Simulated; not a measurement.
# C3H3Br, r2SCAN: a self-consistent calculation at fixed positions

Program: an electronic-structure code (development build), plane waves with its own PAW datasets. The system is an isolated atom, molecule or cluster in a periodic box.

## Input

Lengths are in Å, energies in eV and positions fractional. Keys for the starting density, mixing and convergence are left out.

```yaml
crystal:
  lattice:
    - [12.602949, 0.0, 0.0]
    - [0.0, 9.897891, 0.0]
    - [0.0, 0.0, 10.058935]
  atoms:
    - { symbol: C, position: [0.60997555, 0.448630335, 0.556206681], spin: 0.25 }
    - { symbol: C, position: [0.521035739, 0.46071357, 0.521877875], spin: 0.25 }
    - { symbol: C, position: [0.403991302, 0.47673015, 0.471047743], spin: 0.25 }
    - { symbol: H, position: [0.690955092, 0.43501698, 0.58423855] }
    - { symbol: Br, position: [0.309044908, 0.423266079, 0.612764666], spin: 0.25 }
    - { symbol: H, position: [0.390915698, 0.418729677, 0.387235334] }
    - { symbol: H, position: [0.393607567, 0.581270323, 0.449510355] }
kpoints:
  mp_grid: { grid: [1, 1, 1], shift: [0.0, 0.0, 0.0] }
magnetization:
  spin_polarized: true
scf:
  occupations: { method: fermi_dirac }
hamiltonian:
  pseudopotentials: { kind: paw }
  xc: r2scan
basis:
  ecutwfc: 500
total_charge: 1
```

## Result

- Free energy: -3585.4740 eV per cell, -512.2106 eV per atom (its zero depends on the PAW datasets)
- Energy extrapolated to zero smearing: -3585.4253 eV per cell
- Valence electrons: 21
- k-points at the start of the run: 1
- Spin: collinear
- Total spin moment of the cell: about 1.0 μB

Electrons near each atom are the smooth valence density's integral over a sphere (radii in Å: C 1.06, H 0.66, Br 1.40). The spheres may overlap, only waves up to 11 Å⁻¹ are summed, and the values aren't ionic charges. The spin moments are the program's own, from other spheres that don't overlap.

| Atom | Electrons | Spin moment, μB |
|---|---|---|
| C 1 | 4.48 | 0.06 |
| C 2 | 4.46 | 0.06 |
| C 3 | 4.42 | 0.00 |
| H 4 | 0.84 | -0.01 |
| Br 5 | 5.97 | 0.20 |
| H 6 | 0.93 | 0.00 |
| H 7 | 0.89 | 0.00 |

Long-wave Fourier components of the smooth valence density, as its integral over the cell times exp(-iG·r), in electrons:

| h k l | d, Å | Re | Im |
|---|---|---|---|
| 1 0 0 | 12.603 | -13.8 | -5.50 |
| 0 0 1 | 10.059 | -17.7 | 4.72 |
| 0 1 0 | 9.898 | -18.5 | -5.78 |
| 1 0 1 | 7.862 | 13.6 | 1.97 |
| 1 0 -1 | 7.862 | 10.6 | 5.74 |
| 1 1 0 | 7.784 | 10.7 | 7.81 |
| 1 -1 0 | 7.784 | 14.1 | 1.18 |
| 0 1 1 | 7.055 | 17.8 | 0.70 |
| 0 1 -1 | 7.055 | 13.6 | 8.56 |
| 2 0 0 | 6.301 | 1.07 | 3.72 |
| 1 1 1 | 6.156 | -11.8 | -5.32 |
| 1 1 -1 | 6.156 | -7.93 | -6.53 |
| 1 -1 1 | 6.156 | -12.1 | 2.19 |
| 1 -1 -1 | 6.156 | -11.8 | -2.94 |

This state isn't known to be the ground state.
